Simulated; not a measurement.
# Pd3Tl3Sc3, PBE: a self-consistent calculation at fixed positions

Program: an electronic-structure code (development build), plane waves with its own PAW datasets. The cell is a known structure type with other elements put in, then strained and with its atoms displaced. It was generated, and needn't be a real material.

## Input

Lengths are in Å, energies in eV and positions fractional. Keys for the starting density, mixing and convergence are left out.

```yaml
crystal:
  lattice:
    - [3.857292, 6.537258, 0.040052]
    - [-3.655785, 6.420918, 0.024537]
    - [0.007511, 0.018053, 3.634133]
  atoms:
    - { symbol: Pd, position: [0.014116, 0.989089, 0.466712] }
    - { symbol: Tl, position: [0.236596, 0.757261, 0.010971] }
    - { symbol: Tl, position: [0.750795, 0.009607, 0.985682] }
    - { symbol: Tl, position: [0.991577, 0.246553, 0.985161] }
    - { symbol: Pd, position: [0.332038, 0.336492, 0.022173] }
    - { symbol: Pd, position: [0.672233, 0.665251, 0.018107] }
    - { symbol: Sc, position: [0.584397, 0.406708, 0.51965] }
    - { symbol: Sc, position: [0.404026, 0.008839, 0.492681] }
    - { symbol: Sc, position: [0.002684, 0.58496, 0.492996] }
kpoints:
  mp_grid: { grid: [3, 3, 5], shift: [0.5, 0.0, 0.0] }
magnetization:
  spin_polarized: false
scf:
  occupations: { method: fermi_dirac }
  lower_state_search: "off"
hamiltonian:
  pseudopotentials: { kind: paw }
  xc: pbe
basis:
  ecutwfc: 420
```

## Result

- Free energy: -61661.7263 eV per cell, -6851.3029 eV per atom (its zero depends on the PAW datasets)
- Energy extrapolated to zero smearing: -61661.6045 eV per cell
- Valence electrons: 126
- k-points at the start of the run: 23
- Spin: not polarised

Electrons near each atom are the smooth valence density's integral over a sphere (radii in Å: Pd 1.40, Tl 1.40, Sc 1.40). The spheres may overlap, only waves up to 11 Å⁻¹ are summed, and the values aren't ionic charges.

| Atom | Electrons |
|---|---|
| Pd 1 | 17.84 |
| Tl 2 | 11.65 |
| Tl 3 | 11.54 |
| Tl 4 | 11.58 |
| Pd 5 | 17.36 |
| Pd 6 | 17.30 |
| Sc 7 | 9.44 |
| Sc 8 | 9.43 |
| Sc 9 | 9.45 |

Long-wave Fourier components of the smooth valence density, as its integral over the cell times exp(-iG·r), in electrons:

| h k l | d, Å | Re | Im |
|---|---|---|---|
| 1 0 0 | 6.586 | 6.18 | -1.35 |
| 1 1 0 | 6.476 | 5.77 | 0.98 |
| 0 1 0 | 6.412 | 4.80 | -0.42 |
| 2 1 0 | 3.794 | 24.4 | -4.52 |
| 1 -1 0 | 3.755 | 22.2 | -1.34 |
| 1 2 0 | 3.694 | 24.0 | 1.55 |
| 0 0 1 | 3.634 | 16.4 | -4.96 |
| 2 0 0 | 3.293 | 3.79 | -2.07 |
| 2 2 0 | 3.238 | 5.64 | 1.12 |
| 0 2 0 | 3.206 | 5.39 | 0.85 |
| 1 0 1 | 3.193 | -13.5 | 1.07 |
| 1 1 1 | 3.183 | -10.9 | 0.25 |
| 1 0 -1 | 3.171 | -8.86 | 3.36 |
| 0 1 1 | 3.164 | -10.2 | -1.55 |

This state isn't known to be the ground state.
